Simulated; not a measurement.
# Na2Cr2Se4GeI2, PBE: a self-consistent calculation at fixed positions

Program: an electronic-structure code (development build), plane waves with its own PAW datasets. The cell is a stack of two films. It was generated, and needn't be a real material.

## Input

Lengths are in Å, energies in eV and positions fractional. Keys for the starting density, mixing and convergence are left out.

```yaml
crystal:
  lattice:
    - [3.838776, -0.056998, -0.092608]
    - [1.968745, -3.313873, -0.140278]
    - [-0.479772, 0.562165, 19.905319]
  atoms:
    - { symbol: Na, position: [0.48624, 0.359872, 0.257698] }
    - { symbol: Na, position: [0.136305, 0.008813, 0.551956] }
    - { symbol: Cr, position: [0.14547, 0.042161, 0.108382] }
    - { symbol: Cr, position: [0.811757, 0.662576, 0.405077] }
    - { symbol: Se, position: [0.494366, 0.350363, 0.048165] }
    - { symbol: Se, position: [0.108012, 0.062917, 0.337813] }
    - { symbol: Se, position: [0.815286, 0.711663, 0.167277] }
    - { symbol: Se, position: [0.489567, 0.355043, 0.468059] }
    - { symbol: Ge, position: [0.047893, 0.296565, 0.803622] }
    - { symbol: I, position: [0.407392, 0.620126, 0.88442] }
    - { symbol: I, position: [0.415927, 0.593331, 0.707129] }
kpoints:
  mp_grid: { grid: [6, 6, 1], shift: [0.5, 0.5, 0.0] }
magnetization:
  spin_polarized: false
scf:
  occupations: { method: gaussian, width: 0.1041 }
  lower_state_search: "off"
hamiltonian:
  pseudopotentials: { kind: paw }
  xc: pbe
basis:
  ecutwfc: 420
```

## Result

- Free energy: -50927.1847 eV per cell, -4629.7441 eV per atom (its zero depends on the PAW datasets)
- Energy extrapolated to zero smearing: -50927.1360 eV per cell
- Valence electrons: 158
- k-points at the start of the run: 18
- Spin: not polarised

Electrons near each atom are the smooth valence density's integral over a sphere (radii in Å: Na 1.40, Cr 1.40, Se 1.40, Ge 1.40, I 1.40). The spheres may overlap, only waves up to 11 Å⁻¹ are summed, and the values aren't ionic charges.

| Atom | Electrons |
|---|---|
| Na 1 | 8.46 |
| Na 2 | 8.33 |
| Cr 3 | 13.43 |
| Cr 4 | 13.36 |
| Se 5 | 15.06 |
| Se 6 | 15.19 |
| Se 7 | 15.20 |
| Se 8 | 15.19 |
| Ge 9 | 12.82 |
| I 10 | 15.17 |
| I 11 | 15.15 |

Long-wave Fourier components of the smooth valence density, as its integral over the cell times exp(-iG·r), in electrons:

| h k l | d, Å | Re | Im |
|---|---|---|---|
| 0 0 1 | 19.865 | 2.26 | -17.3 |
| 0 0 2 | 9.932 | -4.28 | 8.72 |
| 0 0 3 | 6.622 | -17.9 | -34.5 |
| 0 0 4 | 4.966 | -14.2 | -3.81 |
| 0 0 5 | 3.973 | -17.5 | -3.78 |
| 1 1 0 | 3.351 | 25.5 | -10.6 |
| 1 1 -1 | 3.343 | -6.93 | -14.0 |
| 0 0 6 | 3.311 | 1.66 | -15.4 |
| 0 1 0 | 3.280 | -19.0 | -7.71 |
| 1 0 0 | 3.271 | -10.8 | -16.7 |
| 1 1 1 | 3.268 | 9.59 | 15.9 |
| 0 1 -1 | 3.266 | -3.11 | 16.8 |
| 1 1 -2 | 3.244 | -0.33 | 14.5 |
| 1 0 -1 | 3.234 | -21.5 | 6.15 |

This state isn't known to be the ground state.
